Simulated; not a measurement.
# Au2Dy2S4, a composed functional: a self-consistent calculation at fixed positions

Program: an electronic-structure code (development build), plane waves with its own PAW datasets. The cell is a known structure type with other elements put in, at an estimated volume. It was generated, and needn't be a real material.

## Input

Lengths are in Å, energies in eV and positions fractional. Keys for the starting density, mixing and convergence are left out.

```yaml
crystal:
  lattice:
    - [0.0, 5.39360112, 0.0]
    - [5.39360112, 0.0, 0.0]
    - [2.69680106, 2.69680106, -5.94293118]
  atoms:
    - { symbol: Au, position: [0.02, 0.02, 0.96] }
    - { symbol: Au, position: [0.77, 0.27, 0.46] }
    - { symbol: Dy, position: [0.52, 0.52, 0.96] }
    - { symbol: Dy, position: [0.27, 0.77, 0.46] }
    - { symbol: S, position: [0.21, 0.21, 0.58] }
    - { symbol: S, position: [0.96, 0.46, 0.08] }
    - { symbol: S, position: [0.75, 0.75, 0.5] }
    - { symbol: S, position: [0.5, 0.0, 0.0] }
kpoints:
  mp_grid: { grid: [4, 4, 3], shift: [0.5, 0.5, 0.0] }
magnetization:
  spin_polarized: false
scf:
  occupations: { method: fermi_dirac }
  lower_state_search: "off"
hamiltonian:
  pseudopotentials: { kind: paw }
  xc: { exchange: pbe, correlation: none }
total_charge: 2
basis:
  ecutwfc: 420
```

## Result

- Free energy: -50600.6225 eV per cell, -6325.0778 eV per atom (its zero depends on the PAW datasets)
- Energy extrapolated to zero smearing: -50599.9449 eV per cell
- Valence electrons: 100
- k-points at the start of the run: 16
- Spin: not polarised

Electrons near each atom are the smooth valence density's integral over a sphere (radii in Å: Au 1.40, Dy 1.40, S 1.32). The spheres may overlap, only waves up to 11 Å⁻¹ are summed, and the values aren't ionic charges.

| Atom | Electrons |
|---|---|
| Au 1 | 17.65 |
| Au 2 | 17.65 |
| Dy 3 | 17.70 |
| Dy 4 | 17.70 |
| S 5 | 5.33 |
| S 6 | 5.33 |
| S 7 | 5.27 |
| S 8 | 5.27 |

Long-wave Fourier components of the smooth valence density, as its integral over the cell times exp(-iG·r), in electrons:

| h k l | d, Å | Re | Im |
|---|---|---|---|
| 0 1 0 | 4.912 | 0.74 | -0.21 |
| 0 1 1 | 4.912 | 0.74 | 0.21 |
| 1 0 0 | 4.912 | 0.21 | 0.74 |
| 1 0 1 | 4.912 | 0.21 | -0.74 |
| 1 1 0 | 3.210 | 38.4 | -15.6 |
| 1 1 2 | 3.210 | 38.4 | 15.6 |
| 1 -1 1 | 3.210 | 38.4 | 15.6 |
| 1 -1 -1 | 3.210 | 38.4 | -15.6 |
| 0 1 2 | 3.193 | -2.37 | 3.31 |
| 0 1 -1 | 3.193 | -2.37 | -3.31 |
| 1 0 2 | 3.193 | -3.31 | -2.37 |
| 1 0 -1 | 3.193 | -3.31 | 2.37 |
| 0 0 2 | 2.971 | 50.4 | 18.9 |
| 0 2 1 | 2.697 | 52.7 | 0.00 |

A later search on this cell and these settings reached a lower state, so the state above isn't the ground state.
